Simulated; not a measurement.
# Br4Se4, a composed functional: a self-consistent calculation at fixed positions

Program: an electronic-structure code (development build), plane waves with its own PAW datasets. The cell is a slab in vacuum. It was generated, and needn't be a real material.

## Input

Lengths are in Å, energies in eV and positions fractional. Keys for the starting density, mixing and convergence are left out.

```yaml
crystal:
  lattice:
    - [4.244118, 0.0, 0.0]
    - [0.667882, 13.914697, 0.0]
    - [0.0, 0.0, 17.111234]
  atoms:
    - { symbol: Br, position: [0.88911, 0.831072, 0.147722] }
    - { symbol: Br, position: [0.770293, 0.165577, 0.188057] }
    - { symbol: Br, position: [0.559641, 0.66124, 0.033717] }
    - { symbol: Br, position: [0.357644, 0.331052, 0.056781] }
    - { symbol: Se, position: [0.25734, 0.944583, 0.211701] }
    - { symbol: Se, position: [0.099943, 0.050262, 0.031116] }
    - { symbol: Se, position: [0.852076, 0.559638, 0.097445] }
    - { symbol: Se, position: [0.498295, 0.442987, 0.148044] }
kpoints:
  mp_grid: { grid: [4, 2, 1], shift: [0.0, 0.5, 0.0] }
magnetization:
  spin_polarized: false
scf:
  occupations: { method: fermi_dirac }
  lower_state_search: "off"
hamiltonian:
  pseudopotentials: { kind: paw }
  xc:
    exchange: { pbe: { weight: 1.0, kappa: 1.078, mu: 0.2377 } }
    correlation: pbe
basis:
  ecutwfc: 420
```

## Result

- Free energy: -33109.4366 eV per cell, -4138.6796 eV per atom (its zero depends on the PAW datasets)
- Energy extrapolated to zero smearing: -33109.2329 eV per cell
- Valence electrons: 92
- k-points at the start of the run: 4
- Spin: not polarised

Electrons near each atom are the smooth valence density's integral over a sphere (radii in Å: Br 1.40, Se 1.40). The spheres may overlap, only waves up to 11 Å⁻¹ are summed, and the values aren't ionic charges.

| Atom | Electrons |
|---|---|
| Br 1 | 5.90 |
| Br 2 | 5.81 |
| Br 3 | 6.24 |
| Br 4 | 6.03 |
| Se 5 | 14.52 |
| Se 6 | 14.43 |
| Se 7 | 15.11 |
| Se 8 | 14.92 |

Long-wave Fourier components of the smooth valence density, as its integral over the cell times exp(-iG·r), in electrons:

| h k l | d, Å | Re | Im |
|---|---|---|---|
| 0 0 1 | 17.111 | 61.2 | -55.6 |
| 0 1 0 | 13.915 | 0.28 | 0.49 |
| 0 1 1 | 10.796 | -4.16 | -1.71 |
| 0 1 -1 | 10.796 | -7.20 | 0.15 |
| 0 0 2 | 8.556 | 5.58 | -58.5 |
| 0 1 2 | 7.288 | -7.42 | 10.1 |
| 0 1 -2 | 7.288 | -8.78 | -15.1 |
| 0 2 0 | 6.957 | 33.1 | -0.12 |
| 0 2 1 | 6.445 | 30.2 | -29.1 |
| 0 2 -1 | 6.445 | 12.1 | 13.1 |
| 0 0 3 | 5.704 | -17.6 | -23.4 |
| 0 2 2 | 5.398 | 2.84 | -41.6 |
| 0 2 -2 | 5.398 | -2.81 | 1.53 |
| 0 1 3 | 5.278 | 8.88 | 21.0 |

This state isn't known to be the ground state.
